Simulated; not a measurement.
# Cu2I2, PBE: a self-consistent calculation at fixed positions

Program: an electronic-structure code (development build), plane waves with its own PAW datasets. The cell matches entry 9008844 of the Crystallography Open Database, at 0.970 times its volume per atom.

## Input

Lengths are in Å, energies in eV and positions fractional. Keys for the starting density, mixing and convergence are left out.

```yaml
crystal:
  lattice:
    - [2.99036447, 5.98072894, 2.99036447]
    - [2.99036447, 0.0, 2.99036447]
    - [-2.99036447, 0.0, 2.99036447]
  atoms:
    - { symbol: Cu, position: [0.0, 0.0, 0.0], spin: 1, spin_axis: [-0.70711, 0.0, 0.70711] }
    - { symbol: Cu, position: [0.5, 0.0, 0.5], spin: 1, spin_axis: [-0.70711, 0.0, 0.70711] }
    - { symbol: I, position: [0.25, 0.25, 0.0] }
    - { symbol: I, position: [0.75, 0.25, 0.5] }
kpoints:
  mp_grid: { grid: [3, 5, 4], shift: [0.0, 0.5, 0.5] }
magnetization:
  noncollinear: true
  spin_orbit: false
scf:
  occupations: { method: fermi_dirac }
hamiltonian:
  pseudopotentials: { kind: paw }
  xc: pbe
basis:
  ecutwfc: 420
```

## Result

- Free energy: -28276.7132 eV per cell, -7069.1783 eV per atom (its zero depends on the PAW datasets)
- Energy extrapolated to zero smearing: -28276.7132 eV per cell
- Valence electrons: 72
- k-points at the start of the run: 16
- Spin: spinor wavefunctions, with every site's spin moment under 0.01 μB

Electrons near each atom are the smooth valence density's integral over a sphere (radii in Å: Cu 1.40, I 1.40). The spheres may overlap, only waves up to 11 Å⁻¹ are summed, and the values aren't ionic charges.

| Atom | Electrons |
|---|---|
| Cu 1 | 18.58 |
| Cu 2 | 18.58 |
| I 3 | 15.22 |
| I 4 | 15.22 |

Long-wave Fourier components of the smooth valence density, as its integral over the cell times exp(-iG·r), in electrons:

| h k l | d, Å | Re | Im |
|---|---|---|---|
| 1 0 1 | 3.453 | 30.9 | -22.5 |
| 0 1 0 | 3.453 | 30.9 | -22.5 |
| 1 0 -1 | 3.453 | 30.9 | -22.5 |
| 2 1 0 | 3.453 | 30.9 | 22.5 |
| 1 1 1 | 2.990 | 8.98 | 0.00 |
| 1 1 -1 | 2.990 | 8.98 | 0.00 |
| 2 0 0 | 2.990 | 8.98 | 0.00 |
| 0 0 2 | 2.115 | 37.8 | 0.00 |
| 1 -1 1 | 2.115 | 37.8 | 0.00 |
| 1 -1 -1 | 2.115 | 37.8 | 0.00 |
| 3 1 1 | 2.115 | 37.8 | 0.00 |
| 2 2 0 | 2.115 | 37.8 | 0.00 |
| 3 1 -1 | 2.115 | 37.8 | 0.00 |
| 0 1 2 | 1.803 | 20.9 | -11.2 |

This state isn't known to be the ground state.
